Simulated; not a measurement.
# H2O4In2, r2SCAN: a self-consistent calculation at fixed positions

Program: an electronic-structure code (development build), plane waves with its own PAW datasets. The cell is strained, with displaced atoms. It was generated, and needn't be a real material.

## Input

Lengths are in Å, energies in eV and positions fractional. Keys for the starting density, mixing and convergence are left out.

```yaml
crystal:
  lattice:
    - [5.360848, 0.043911, -0.021263]
    - [0.038067, 4.639911, -0.030765]
    - [-0.013219, -0.022062, 3.336667]
  atoms:
    - { symbol: H, position: [0.52837, 0.214283, 0.00619] }
    - { symbol: H, position: [0.00806, 0.793968, 0.492678] }
    - { symbol: O, position: [0.635886, 0.013852, 0.99408] }
    - { symbol: O, position: [0.141741, 0.979909, 0.49658] }
    - { symbol: O, position: [0.347569, 0.493984, 0.003069] }
    - { symbol: O, position: [0.862593, 0.50027, 0.494221] }
    - { symbol: In, position: [0.000238, 0.26317, 0.013246] }
    - { symbol: In, position: [0.501546, 0.747633, 0.497647] }
kpoints:
  mp_grid: { grid: [4, 4, 5], shift: [0.0, 0.0, 0.0] }
magnetization:
  spin_polarized: false
scf:
  occupations: { method: fermi_dirac, width: 0.0539 }
  lower_state_search: "off"
hamiltonian:
  pseudopotentials: { kind: paw }
  xc: r2scan
basis:
  ecutwfc: 500
```

## Result

- Free energy: -13531.5998 eV per cell, -1691.4500 eV per atom (its zero depends on the PAW datasets)
- Energy extrapolated to zero smearing: -13531.5998 eV per cell
- Valence electrons: 52
- k-points at the start of the run: 42
- Spin: not polarised

Electrons near each atom are the smooth valence density's integral over a sphere (radii in Å: H 0.66, O 0.95, In 1.40). The spheres may overlap, only waves up to 11 Å⁻¹ are summed, and the values aren't ionic charges.

| Atom | Electrons |
|---|---|
| H 1 | 0.82 |
| H 2 | 0.75 |
| O 3 | 5.82 |
| O 4 | 5.79 |
| O 5 | 5.69 |
| O 6 | 5.72 |
| In 7 | 11.54 |
| In 8 | 11.47 |

Long-wave Fourier components of the smooth valence density, as the integral over the cell of the density times exp(-iG·r), in electrons:

| h k l | d, Å | Re | Im |
|---|---|---|---|
| 1 0 0 | 5.360 | 0.27 | -0.31 |
| 0 1 0 | 4.639 | -0.80 | 0.04 |
| 1 1 0 | 3.537 | -0.33 | -14.8 |
| 1 -1 0 | 3.480 | -1.77 | 15.1 |
| 0 0 1 | 3.336 | -0.02 | -1.04 |
| 1 0 -1 | 2.842 | 2.53 | 0.47 |
| 1 0 1 | 2.823 | 2.23 | -0.95 |
| 0 1 -1 | 2.726 | -0.01 | -16.1 |
| 0 1 1 | 2.692 | -0.88 | -15.2 |
| 2 0 0 | 2.680 | 11.0 | -0.51 |
| 1 1 -1 | 2.445 | -0.34 | 12.1 |
| 1 -1 1 | 2.414 | -0.51 | 11.7 |
| 1 1 1 | 2.409 | -1.90 | 11.8 |
| 1 -1 -1 | 2.402 | -1.21 | 11.8 |

This state isn't known to be the ground state.
